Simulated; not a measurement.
# Ta6Al2C4, r2SCAN: a self-consistent calculation at fixed positions

Program: an electronic-structure code (development build), plane waves with its own PAW datasets. The cell matches entry 4307745 of the Crystallography Open Database, at 1.009 times its volume per atom.

## Input

Lengths are in Å, energies in eV and positions fractional. Keys for the starting density, mixing and convergence are left out.

```yaml
crystal:
  lattice:
    - [3.110097, 0.0, 0.0]
    - [-1.555048, 2.693428, 0.0]
    - [0.0, 0.0, 19.260049]
  atoms:
    - { symbol: Ta, position: [0.6667, 0.3333, 0.63423] }
    - { symbol: Ta, position: [0.3334, 0.6667, 0.13423] }
    - { symbol: Ta, position: [0.6667, 0.3333, 0.86577] }
    - { symbol: Ta, position: [0.3333, 0.6666, 0.36577] }
    - { symbol: Ta, position: [0.0, 0.0, 0.5] }
    - { symbol: Ta, position: [0.0, 0.0, 0.0] }
    - { symbol: Al, position: [0.0, 0.0, 0.75] }
    - { symbol: Al, position: [0.0, 0.0, 0.25] }
    - { symbol: C, position: [0.3333, 0.6667, 0.5675] }
    - { symbol: C, position: [0.6666, 0.3333, 0.0675] }
    - { symbol: C, position: [0.3333, 0.6667, 0.9325] }
    - { symbol: C, position: [0.6667, 0.3334, 0.4325] }
kpoints:
  mp_grid: { grid: [7, 7, 1], shift: [0.0, 0.0, 0.0] }
magnetization:
  spin_polarized: false
scf:
  occupations: { method: fermi_dirac }
  lower_state_search: "off"
hamiltonian:
  pseudopotentials: { kind: paw }
  xc: r2scan
basis:
  ecutwfc: 500
```

## Result

- Free energy: -61761.1670 eV per cell, -5146.7639 eV per atom (its zero depends on the PAW datasets)
- Energy extrapolated to zero smearing: -61761.1134 eV per cell
- Valence electrons: 100
- k-points at the start of the run: 16
- Spin: not polarised

Electrons near each atom are the smooth valence density's integral over a sphere (radii in Å: Ta 1.40, Al 1.40, C 1.06). The spheres may overlap, only waves up to 11 Å⁻¹ are summed, and the values aren't ionic charges.

| Atom | Electrons |
|---|---|
| Ta 1 | 11.39 |
| Ta 2 | 11.39 |
| Ta 3 | 11.39 |
| Ta 4 | 11.39 |
| Ta 5 | 11.62 |
| Ta 6 | 11.62 |
| Al 7 | 2.17 |
| Al 8 | 2.17 |
| C 9 | 4.12 |
| C 10 | 4.12 |
| C 11 | 4.12 |
| C 12 | 4.12 |

Long-wave Fourier components of the smooth valence density, as its integral over the cell times exp(-iG·r), in electrons:

| h k l | d, Å | Re | Im |
|---|---|---|---|
| 0 0 2 | 9.630 | 23.3 | 0.00 |
| 0 0 4 | 4.815 | -17.0 | 0.00 |
| 0 0 6 | 3.210 | 14.1 | 0.00 |
| 0 1 0 | 2.693 | -3.63 | 0.00 |
| 1 0 0 | 2.693 | -3.63 | 0.00 |
| 1 -1 0 | 2.693 | -3.64 | 0.00 |
| 0 1 1 | 2.667 | 11.5 | 0.00 |
| 0 1 -1 | 2.667 | -11.5 | 0.00 |
| 1 0 1 | 2.667 | -11.5 | 0.00 |
| 1 0 -1 | 2.667 | 11.5 | 0.00 |
| 1 -1 1 | 2.667 | 11.5 | -0.01 |
| 1 -1 -1 | 2.667 | -11.5 | 0.01 |
| 0 1 2 | 2.594 | 8.96 | 0.00 |
| 0 1 -2 | 2.594 | 8.95 | 0.00 |

This state isn't known to be the ground state.
